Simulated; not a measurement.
# Pb2V2O6, PBE +U: a self-consistent calculation at fixed positions

Program: an electronic-structure code (development build), plane waves with its own PAW datasets. The cell matches entry 4004043 of the Crystallography Open Database, at 0.982 times its volume per atom.

## Input

Lengths are in Å, energies in eV and positions fractional. Keys for the starting density, mixing and convergence are left out.

```yaml
crystal:
  lattice:
    - [3.78417857, 3.78417857, 0.0]
    - [0.0, 3.78417857, 4.66976866]
    - [3.78417857, 0.0, 4.66976866]
  atoms:
    - { symbol: Pb, position: [0.0, 0.0, 0.0] }
    - { symbol: Pb, position: [0.5, 0.5, 0.5] }
    - { symbol: V, position: [0.2163, 0.2837, 0.2837], spin: 2.0 }
    - { symbol: V, position: [0.7163, 0.7837, 0.7837], spin: -2.0 }
    - { symbol: O, position: [0.3949, 0.1051, 0.1051] }
    - { symbol: O, position: [0.8949, 0.6051, 0.6051] }
    - { symbol: O, position: [0.40425, 0.59575, 0.09575] }
    - { symbol: O, position: [0.90425, 0.09575, 0.59575] }
    - { symbol: O, position: [0.40425, 0.09575, 0.59575] }
    - { symbol: O, position: [0.90425, 0.59575, 0.09575] }
kpoints:
  mp_grid: { grid: [4, 4, 4], shift: [0.0, 0.5, 0.5] }
magnetization:
  spin_polarized: true
scf:
  occupations: { method: gaussian, width: 0.0164 }
hamiltonian:
  pseudopotentials: { kind: paw }
  xc: pbe
  hubbard:
    projectors: all-electron-ortho-atomic
    sites: [{ species: V, l: d, u_eff: 4.38 }]
basis:
  ecutwfc: 420
```

## Result

- Free energy: -33038.7650 eV per cell, -3303.8765 eV per atom (its zero depends on the PAW datasets)
- Energy extrapolated to zero smearing: -33038.7650 eV per cell
- Valence electrons: 90
- k-points at the start of the run: 11
- Spin: collinear
- Total spin moment of the cell: about 0.0 μB

Electrons near each atom are the smooth valence density's integral over a sphere (radii in Å: Pb 1.40, V 1.40, O 0.95). The spheres may overlap, only waves up to 11 Å⁻¹ are summed, and the values aren't ionic charges. The spin moments are the program's own, from other spheres that don't overlap.

| Atom | Electrons | Spin moment, μB |
|---|---|---|
| Pb 1 | 11.95 | 0.00 |
| Pb 2 | 11.95 | 0.00 |
| V 3 | 13.38 | 0.74 |
| V 4 | 13.38 | -0.74 |
| O 5 | 5.71 | -0.08 |
| O 6 | 5.71 | 0.08 |
| O 7 | 5.73 | 0.00 |
| O 8 | 5.73 | 0.00 |
| O 9 | 5.73 | 0.00 |
| O 10 | 5.73 | 0.00 |

Long-wave Fourier components of the smooth valence density, as its integral over the cell times exp(-iG·r), in electrons:

| h k l | d, Å | Re | Im |
|---|---|---|---|
| 0 1 1 | 4.670 | -3.29 | 18.1 |
| 1 0 1 | 3.784 | -10.5 | 0.00 |
| 1 1 0 | 3.784 | -10.5 | 0.00 |
| 1 2 1 | 2.940 | 27.2 | 1.93 |
| 1 0 -1 | 2.940 | 27.2 | -1.93 |
| 1 1 2 | 2.940 | 27.2 | 1.93 |
| 1 -1 0 | 2.940 | 27.2 | -1.93 |
| 2 1 1 | 2.676 | 19.7 | 0.00 |
| 0 1 -1 | 2.676 | 19.7 | 0.00 |
| 0 2 2 | 2.335 | 2.56 | -23.6 |
| 0 0 2 | 2.322 | 5.82 | -15.4 |
| 0 2 0 | 2.322 | 5.82 | -15.4 |
| 2 0 0 | 2.322 | 5.82 | 15.4 |
| 2 2 2 | 2.322 | 5.82 | -15.4 |

This state isn't known to be the ground state.
